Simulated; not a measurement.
# Co4Tb2P4, r2SCAN +U: a self-consistent calculation at fixed positions

Program: an electronic-structure code (development build), plane waves with its own PAW datasets. The cell is a known structure type with other elements put in, at an estimated volume. It was generated, and needn't be a real material.

## Input

Lengths are in Å, energies in eV and positions fractional. Keys for the starting density, mixing and convergence are left out.

```yaml
crystal:
  lattice:
    - [0.0, 7.87704921, 0.0]
    - [3.9385246, 0.0, 0.0]
    - [1.9692623, 1.9692623, -4.76423733]
  atoms:
    - { symbol: Co, position: [0.375, 0.25, 0.5], spin: 3.0 }
    - { symbol: Co, position: [0.875, 0.25, 0.5], spin: 3.0 }
    - { symbol: Co, position: [0.125, 0.75, 0.5], spin: 3.0 }
    - { symbol: Co, position: [0.625, 0.75, 0.5], spin: 3.0 }
    - { symbol: Tb, position: [0.0, 0.0, 0.0], spin: 6.0 }
    - { symbol: Tb, position: [0.5, 0.0, 0.0], spin: 6.0 }
    - { symbol: P, position: [0.188, 0.376, 0.248] }
    - { symbol: P, position: [0.688, 0.376, 0.248] }
    - { symbol: P, position: [0.312, 0.624, 0.752] }
    - { symbol: P, position: [0.812, 0.624, 0.752] }
kpoints:
  mp_grid: { grid: [3, 5, 4], shift: [0.0, 0.0, 0.5] }
magnetization:
  spin_polarized: true
scf:
  occupations: { method: fermi_dirac }
hamiltonian:
  pseudopotentials: { kind: paw }
  xc: r2scan
  hubbard:
    projectors: all-electron-ortho-atomic
    sites:
      - { species: Co, l: d, u_eff: 2.37 }
      - { species: Tb, l: f, u_eff: 3.74 }
basis:
  ecutwfc: 500
```

## Result

- Free energy: -43479.7706 eV per cell, -4347.9771 eV per atom (its zero depends on the PAW datasets)
- Energy extrapolated to zero smearing: -43479.7212 eV per cell
- Valence electrons: 126
- k-points at the start of the run: 30 (the crystal's symmetry wasn't imposed)
- Spin: collinear
- Total spin moment of the cell: about 8.1 μB

Electrons near each atom are the smooth valence density's integral over a sphere (radii in Å: Co 1.39, Tb 1.40, P 1.39). The spheres may overlap, only waves up to 11 Å⁻¹ are summed, and the values aren't ionic charges. The spin moments are the program's own, from other spheres that don't overlap.

| Atom | Electrons | Spin moment, μB |
|---|---|---|
| Co 1 | 17.09 | -1.16 |
| Co 2 | 17.09 | -1.16 |
| Co 3 | 17.09 | -1.16 |
| Co 4 | 17.09 | -1.16 |
| Tb 5 | 16.73 | 6.12 |
| Tb 6 | 16.73 | 6.12 |
| P 7 | 4.96 | -0.01 |
| P 8 | 4.96 | -0.01 |
| P 9 | 4.96 | -0.01 |
| P 10 | 4.96 | -0.01 |

Long-wave Fourier components of the smooth valence density, as its integral over the cell times exp(-iG·r), in electrons:

| h k l | d, Å | Re | Im |
|---|---|---|---|
| 0 0 1 | 4.764 | -29.7 | 0.00 |
| 2 0 0 | 3.640 | 19.2 | 0.00 |
| 2 0 1 | 3.640 | 19.2 | 0.00 |
| 0 1 0 | 3.640 | 19.2 | 0.00 |
| 0 1 1 | 3.640 | 19.2 | 0.00 |
| 2 1 1 | 2.785 | -21.4 | 0.00 |
| 2 -1 0 | 2.785 | -21.4 | 0.00 |
| 2 0 -1 | 2.472 | 22.1 | 0.00 |
| 2 0 2 | 2.472 | 22.1 | 0.00 |
| 0 1 2 | 2.472 | 22.2 | 0.00 |
| 0 1 -1 | 2.472 | 22.2 | 0.00 |
| 2 1 0 | 2.404 | 63.1 | 0.00 |
| 2 -1 -1 | 2.404 | 63.1 | 0.00 |
| 2 -1 1 | 2.404 | 63.1 | 0.00 |

This state isn't known to be the ground state. An open f shell has many self-consistent states, and a run often ends in a higher one.
